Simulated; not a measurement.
# As2Cd2Ca, r2SCAN: a self-consistent calculation at fixed positions

Program: an electronic-structure code (development build), plane waves with its own PAW datasets. The cell matches entry 7221220 of the Crystallography Open Database, at 1.042 times its volume per atom.

## Input

Lengths are in Å, energies in eV and positions fractional. Keys for the starting density, mixing and convergence are left out.

```yaml
crystal:
  lattice:
    - [4.45234998, 0.0, 0.0]
    - [-2.22617499, 3.85585067, 0.0]
    - [0.0, 0.0, 7.28437309]
  atoms:
    - { symbol: As, position: [0.3333, 0.6667, 0.2382] }
    - { symbol: As, position: [0.6667, 0.3333, 0.7618] }
    - { symbol: Cd, position: [0.3333, 0.6667, 0.6331] }
    - { symbol: Cd, position: [0.6667, 0.3333, 0.3669] }
    - { symbol: Ca, position: [0.0, 0.0, 0.0] }
kpoints:
  mp_grid: { grid: [5, 5, 3], shift: [0.0, 0.0, 0.5] }
magnetization:
  spin_polarized: false
scf:
  occupations: { method: fermi_dirac, width: 0.0368 }
  lower_state_search: "off"
hamiltonian:
  pseudopotentials: { kind: paw }
  xc: r2scan
basis:
  ecutwfc: 500
```

## Result

- Free energy: -28090.8785 eV per cell, -5618.1757 eV per atom (its zero depends on the PAW datasets)
- Energy extrapolated to zero smearing: -28090.8785 eV per cell
- Valence electrons: 80
- k-points at the start of the run: 24
- Spin: not polarised

Electrons near each atom are the smooth valence density's integral over a sphere (radii in Å: As 1.40, Cd 1.40, Ca 1.40). The spheres may overlap, only waves up to 11 Å⁻¹ are summed, and the values aren't ionic charges.

| Atom | Electrons |
|---|---|
| As 1 | 14.14 |
| As 2 | 14.14 |
| Cd 3 | 18.71 |
| Cd 4 | 18.71 |
| Ca 5 | 8.36 |

Long-wave Fourier components of the smooth valence density, as its integral over the cell times exp(-iG·r), in electrons:

| h k l | d, Å | Re | Im |
|---|---|---|---|
| 0 0 1 | 7.284 | -14.0 | 0.00 |
| 0 1 0 | 3.856 | -20.5 | 0.00 |
| 1 0 0 | 3.856 | -20.5 | 0.00 |
| 1 -1 0 | 3.856 | -20.5 | 0.00 |
| 0 0 2 | 3.642 | -19.1 | 0.00 |
| 0 1 1 | 3.408 | 15.3 | 0.00 |
| 0 1 -1 | 3.408 | 14.8 | 0.00 |
| 1 0 1 | 3.408 | 14.8 | 0.00 |
| 1 0 -1 | 3.408 | 15.3 | 0.00 |
| 1 -1 1 | 3.408 | 15.3 | 0.00 |
| 1 -1 -1 | 3.408 | 14.8 | 0.00 |
| 0 1 2 | 2.648 | 38.9 | 0.00 |
| 0 1 -2 | 2.648 | -8.19 | 0.00 |
| 1 0 2 | 2.648 | -8.19 | 0.00 |

This state isn't known to be the ground state.
